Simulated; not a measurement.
# Np4Se4O4, PBE +U: a self-consistent calculation at fixed positions

Program: an electronic-structure code (development build), plane waves with its own PAW datasets. The cell matches entry 1563680 of the Crystallography Open Database, at 1.009 times its volume per atom.

## Input

Lengths are in Å, energies in eV and positions fractional. Keys for the starting density, mixing and convergence are left out.

```yaml
crystal:
  lattice:
    - [3.88366647, 0.0, 0.0]
    - [0.0, 3.88366647, 0.0]
    - [0.0, 0.0, 13.88773056]
  atoms:
    - { symbol: Np, position: [0.25, 0.25, 0.094165], spin: 3.0 }
    - { symbol: Np, position: [0.25, 0.25, 0.594165], spin: -3.0 }
    - { symbol: Np, position: [0.75, 0.75, 0.405835], spin: 3.0 }
    - { symbol: Np, position: [0.75, 0.75, 0.905835], spin: -3.0 }
    - { symbol: Se, position: [0.25, 0.25, 0.31636] }
    - { symbol: Se, position: [0.25, 0.25, 0.81636] }
    - { symbol: Se, position: [0.75, 0.75, 0.18364] }
    - { symbol: Se, position: [0.75, 0.75, 0.68364] }
    - { symbol: O, position: [0.75, 0.25, 0.0] }
    - { symbol: O, position: [0.75, 0.25, 0.5] }
    - { symbol: O, position: [0.25, 0.75, 0.0] }
    - { symbol: O, position: [0.25, 0.75, 0.5] }
kpoints:
  mp_grid: { grid: [5, 5, 2], shift: [0.0, 0.0, 0.5] }
magnetization:
  spin_polarized: true
scf:
  occupations: { method: fermi_dirac }
hamiltonian:
  pseudopotentials: { kind: paw }
  xc: pbe
  hubbard:
    projectors: all-electron-ortho-atomic
    sites: [{ species: Np, l: f, u_eff: 7.17 }]
basis:
  ecutwfc: 420
```

## Result

- Free energy: -82410.9422 eV per cell, -6867.5785 eV per atom (its zero depends on the PAW datasets)
- Energy extrapolated to zero smearing: -82410.9349 eV per cell
- Valence electrons: 148
- k-points at the start of the run: 25 (the crystal's symmetry wasn't imposed)
- Spin: collinear
- Total spin moment of the cell: about 0.0 μB

Electrons near each atom are the smooth valence density's integral over a sphere (radii in Å: Np 1.40, Se 1.40, O 0.95). The spheres may overlap, only waves up to 11 Å⁻¹ are summed, and the values aren't ionic charges. The spin moments are the program's own, from other spheres that don't overlap.

| Atom | Electrons | Spin moment, μB |
|---|---|---|
| Np 1 | 11.87 | 2.71 |
| Np 2 | 11.87 | -2.71 |
| Np 3 | 11.87 | 2.71 |
| Np 4 | 11.87 | -2.71 |
| Se 5 | 15.18 | -0.07 |
| Se 6 | 15.18 | 0.07 |
| Se 7 | 15.18 | -0.07 |
| Se 8 | 15.18 | 0.07 |
| O 9 | 5.77 | 0.00 |
| O 10 | 5.77 | 0.00 |
| O 11 | 5.77 | 0.00 |
| O 12 | 5.77 | 0.00 |

Long-wave Fourier components of the smooth valence density, as the integral over the cell of the density times exp(-iG·r), in electrons:

| h k l | d, Å | Re | Im |
|---|---|---|---|
| 0 0 2 | 6.944 | 1.75 | 0.00 |
| 0 0 4 | 3.472 | -7.27 | 0.00 |
| 0 1 2 | 3.389 | 7.24 | 0.00 |
| 0 1 -2 | 3.389 | -7.24 | 0.00 |
| 1 0 2 | 3.389 | 7.24 | 0.00 |
| 1 0 -2 | 3.389 | -7.24 | 0.00 |
| 1 1 0 | 2.746 | -46.4 | 0.00 |
| 1 -1 0 | 2.746 | 46.4 | 0.00 |
| 0 1 4 | 2.588 | -53.2 | 0.00 |
| 0 1 -4 | 2.588 | 53.2 | 0.00 |
| 1 0 4 | 2.588 | -53.2 | 0.00 |
| 1 0 -4 | 2.588 | 53.2 | 0.00 |
| 1 1 2 | 2.554 | 34.8 | 0.00 |
| 1 1 -2 | 2.554 | 34.8 | 0.00 |

This state isn't known to be the ground state. An open f shell has many self-consistent states, and a run often ends in a higher one.
